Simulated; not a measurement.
# Ga2Pr, a composed functional +U: a self-consistent calculation at fixed positions

Program: an electronic-structure code (development build), plane waves with its own PAW datasets. The cell is a slab in vacuum. It was generated, and needn't be a real material.

## Input

Lengths are in Å, energies in eV and positions fractional. Keys for the starting density, mixing and convergence are left out.

```yaml
crystal:
  lattice:
    - [4.254358, 0.0, 0.0]
    - [0.122087, 4.315214, 0.0]
    - [0.0, 0.0, 13.936881]
  atoms:
    - { symbol: Ga, position: [0.541983, 0.49999, 0.129913] }
    - { symbol: Ga, position: [0.050071, 0.493036, 0.225242] }
    - { symbol: Pr, position: [0.083971, 0.990994, 0.055577] }
kpoints:
  mp_grid: { grid: [4, 4, 1], shift: [0.0, 0.0, 0.0] }
magnetization:
  spin_polarized: true
scf:
  occupations: { method: methfessel_paxton, width: 0.0583 }
hamiltonian:
  pseudopotentials: { kind: paw }
  xc: { exchange: r2scan, correlation: pbe }
  hubbard:
    projectors: all-electron-ortho-atomic
    sites: [{ species: Pr, l: f, u_eff: 6.74 }]
basis:
  ecutwfc: 500
```

## Result

- Free energy: -14525.1671 eV per cell, -4841.7224 eV per atom (its zero depends on the PAW datasets)
- Energy extrapolated to zero smearing: -14525.1672 eV per cell
- Valence electrons: 39
- k-points at the start of the run: 10
- Spin: collinear
- Total spin moment of the cell: about 3.4 μB

Electrons near each atom are the smooth valence density's integral over a sphere (radii in Å: Ga 1.40, Pr 1.40). The spheres may overlap, only waves up to 11 Å⁻¹ are summed, and the values aren't ionic charges. The spin moments are the program's own, from other spheres that don't overlap.

| Atom | Electrons | Spin moment, μB |
|---|---|---|
| Ga 1 | 12.09 | 0.02 |
| Ga 2 | 11.87 | 0.08 |
| Pr 3 | 10.32 | 2.32 |

Eigenvalues of the Hubbard occupation matrices (spin up; spin down):

- Pr 3 4f: 0.00 0.00 0.00 0.01 0.01 1.00 1.00; 0.00 0.00 0.00 0.00 0.00 0.00 0.00

Long-wave Fourier components of the smooth valence density, as its integral over the cell times exp(-iG·r), in electrons:

| h k l | d, Å | Re | Im |
|---|---|---|---|
| 0 0 1 | 13.937 | 22.3 | -26.2 |
| 0 0 2 | 6.968 | -3.97 | -22.7 |
| 0 0 3 | 4.646 | -9.08 | -5.01 |
| 0 1 0 | 4.315 | -13.3 | -0.01 |
| 1 0 0 | 4.253 | 6.56 | -4.51 |
| 0 1 1 | 4.122 | -1.96 | 15.6 |
| 0 1 -1 | 4.122 | -1.37 | -14.9 |
| 1 0 1 | 4.067 | -1.73 | -6.96 |
| 1 0 -1 | 4.067 | 3.36 | 2.41 |
| 0 1 2 | 3.669 | 15.5 | 9.26 |
| 0 1 -2 | 3.669 | 15.2 | -7.82 |
| 1 0 2 | 3.630 | -4.48 | 2.87 |
| 1 0 -2 | 3.630 | -3.17 | -2.68 |
| 0 0 4 | 3.484 | -0.70 | 0.11 |

This state isn't known to be the ground state. An open f shell has many self-consistent states, and a run often ends in a higher one.
